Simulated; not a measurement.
# B3H6NaSr4, a composed functional: a self-consistent calculation at fixed positions

Program: an electronic-structure code (development build), plane waves with its own PAW datasets. The cell is a known structure type with other elements put in, at an estimated volume, with no exact symmetry. It was generated, and needn't be a real material.

## Input

Lengths are in Å, energies in eV and positions fractional. Keys for the starting density, mixing and convergence are left out.

```yaml
crystal:
  lattice:
    - [-3.86579598, 3.8713994, 3.85670236]
    - [3.88060371, -3.85590622, 3.85601792]
    - [3.86051142, 3.85062166, -3.84120918]
  atoms:
    - { symbol: B, position: [0.037657, 0.519795, 0.511221] }
    - { symbol: B, position: [0.492052, 0.004476, 0.496903] }
    - { symbol: B, position: [0.509828, 0.497409, 0.012005] }
    - { symbol: H, position: [0.027459, 0.336404, 0.347155] }
    - { symbol: H, position: [0.334786, 0.004823, 0.328891] }
    - { symbol: H, position: [0.989346, 0.673081, 0.679473] }
    - { symbol: H, position: [0.687767, 0.998233, 0.678673] }
    - { symbol: H, position: [0.342046, 0.322959, 0.013877] }
    - { symbol: H, position: [0.680361, 0.688529, 0.020493] }
    - { symbol: Na, position: [0.009928, 0.021855, 0.000186] }
    - { symbol: Sr, position: [0.494003, 0.493715, 0.484303] }
    - { symbol: Sr, position: [0.494553, 0.994814, 0.994501] }
    - { symbol: Sr, position: [0.983401, 0.987726, 0.495196] }
    - { symbol: Sr, position: [0.000458, 0.49471, 0.999554] }
kpoints:
  mp_grid: { grid: [4, 4, 4], shift: [0.5, 0.0, 0.0] }
magnetization:
  spin_polarized: false
scf:
  occupations: { method: fermi_dirac }
  lower_state_search: "off"
hamiltonian:
  pseudopotentials: { kind: paw }
  xc: { exchange: r2scan, correlation: pbe }
basis:
  ecutwfc: 500
```

## Result

- Free energy: -16268.9018 eV per cell, -1162.0644 eV per atom (its zero depends on the PAW datasets)
- Energy extrapolated to zero smearing: -16268.8279 eV per cell
- Valence electrons: 64
- k-points at the start of the run: 32
- Spin: not polarised

Electrons near each atom are the smooth valence density's integral over a sphere (radii in Å: B 1.15, H 0.66, Na 1.40, Sr 1.40). The spheres may overlap, only waves up to 11 Å⁻¹ are summed, and the values aren't ionic charges.

| Atom | Electrons |
|---|---|
| B 1 | 2.53 |
| B 2 | 2.55 |
| B 3 | 2.57 |
| H 4 | 0.71 |
| H 5 | 0.73 |
| H 6 | 0.64 |
| H 7 | 0.64 |
| H 8 | 0.70 |
| H 9 | 0.67 |
| Na 10 | 8.49 |
| Sr 11 | 8.02 |
| Sr 12 | 8.01 |
| Sr 13 | 8.02 |
| Sr 14 | 8.01 |

Long-wave Fourier components of the smooth valence density, as its integral over the cell times exp(-iG·r), in electrons:

| h k l | d, Å | Re | Im |
|---|---|---|---|
| 0 1 0 | 5.474 | 5.50 | -0.54 |
| 1 -1 0 | 5.471 | 5.72 | 0.93 |
| 1 0 0 | 5.468 | 5.38 | -0.79 |
| 0 0 1 | 5.463 | 5.47 | -0.81 |
| 1 0 -1 | 5.453 | 5.60 | -1.21 |
| 0 1 -1 | 5.446 | 5.57 | -2.35 |
| 1 -1 -1 | 3.870 | -8.36 | 1.62 |
| 1 -1 1 | 3.861 | -8.43 | -1.18 |
| 1 1 -1 | 3.856 | -8.42 | -3.17 |
| 0 1 1 | 3.162 | 3.50 | -0.63 |
| 1 -2 0 | 3.160 | 3.52 | 1.22 |
| 1 1 0 | 3.159 | 3.16 | 0.15 |
| 1 0 1 | 3.158 | 3.32 | 0.35 |
| 2 -1 0 | 3.157 | 3.62 | 2.08 |

This state isn't known to be the ground state.
